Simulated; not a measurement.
# Ge2Pd2Y2, r2SCAN: a self-consistent calculation at fixed positions

Program: an electronic-structure code (development build), plane waves with its own PAW datasets. The cell is a known structure type with other elements put in, then strained and with its atoms displaced. It was generated, and needn't be a real material.

## Input

Lengths are in Å, energies in eV and positions fractional. Keys for the starting density, mixing and convergence are left out.

```yaml
crystal:
  lattice:
    - [2.230829, 3.888085, 0.048766]
    - [-2.242719, 3.89495, 0.048109]
    - [0.001088, 0.092693, 7.174864]
  atoms:
    - { symbol: Ge, position: [0.344937, 0.327513, 0.858279] }
    - { symbol: Ge, position: [0.66271, 0.65417, 0.352608] }
    - { symbol: Pd, position: [0.344654, 0.33195, 0.231915] }
    - { symbol: Pd, position: [0.668316, 0.639806, 0.753593] }
    - { symbol: "Y", position: [0.005542, 0.986505, 0.019862] }
    - { symbol: "Y", position: [0.028971, 0.026146, 0.527248] }
kpoints:
  mp_grid: { grid: [5, 5, 3], shift: [0.5, 0.5, 0.5] }
magnetization:
  spin_polarized: false
scf:
  occupations: { method: fermi_dirac }
  lower_state_search: "off"
hamiltonian:
  pseudopotentials: { kind: paw }
  xc: r2scan
basis:
  ecutwfc: 500
```

## Result

- Free energy: -30301.8395 eV per cell, -5050.3066 eV per atom (its zero depends on the PAW datasets)
- Energy extrapolated to zero smearing: -30301.7689 eV per cell
- Valence electrons: 86
- k-points at the start of the run: 38
- Spin: not polarised

Electrons near each atom are the smooth valence density's integral over a sphere (radii in Å: Ge 1.40, Pd 1.40, Y 1.40). The spheres may overlap, only waves up to 11 Å⁻¹ are summed, and the values aren't ionic charges.

| Atom | Electrons |
|---|---|
| Ge 1 | 13.12 |
| Ge 2 | 13.04 |
| Pd 3 | 17.34 |
| Pd 4 | 17.37 |
| Y 5 | 8.85 |
| Y 6 | 8.85 |

Long-wave Fourier components of the smooth valence density, as its integral over the cell times exp(-iG·r), in electrons:

| h k l | d, Å | Re | Im |
|---|---|---|---|
| 0 0 1 | 7.173 | 2.70 | 0.25 |
| 1 1 0 | 3.891 | -7.71 | -2.85 |
| 0 1 0 | 3.883 | -13.7 | -2.61 |
| 1 0 0 | 3.873 | -13.2 | -0.59 |
| 0 0 2 | 3.587 | -19.2 | 14.7 |
| 1 1 1 | 3.457 | 8.23 | 15.9 |
| 0 1 1 | 3.433 | -7.05 | -11.3 |
| 1 0 1 | 3.427 | -9.02 | -9.98 |
| 0 1 -1 | 3.397 | 6.40 | -9.79 |
| 1 0 -1 | 3.390 | 6.52 | -11.7 |
| 1 1 -1 | 3.384 | -9.84 | 13.9 |
| 1 1 2 | 2.671 | 20.8 | -9.28 |
| 0 1 2 | 2.651 | 20.5 | -10.6 |
| 1 0 2 | 2.649 | 18.8 | -13.0 |

This state isn't known to be the ground state.
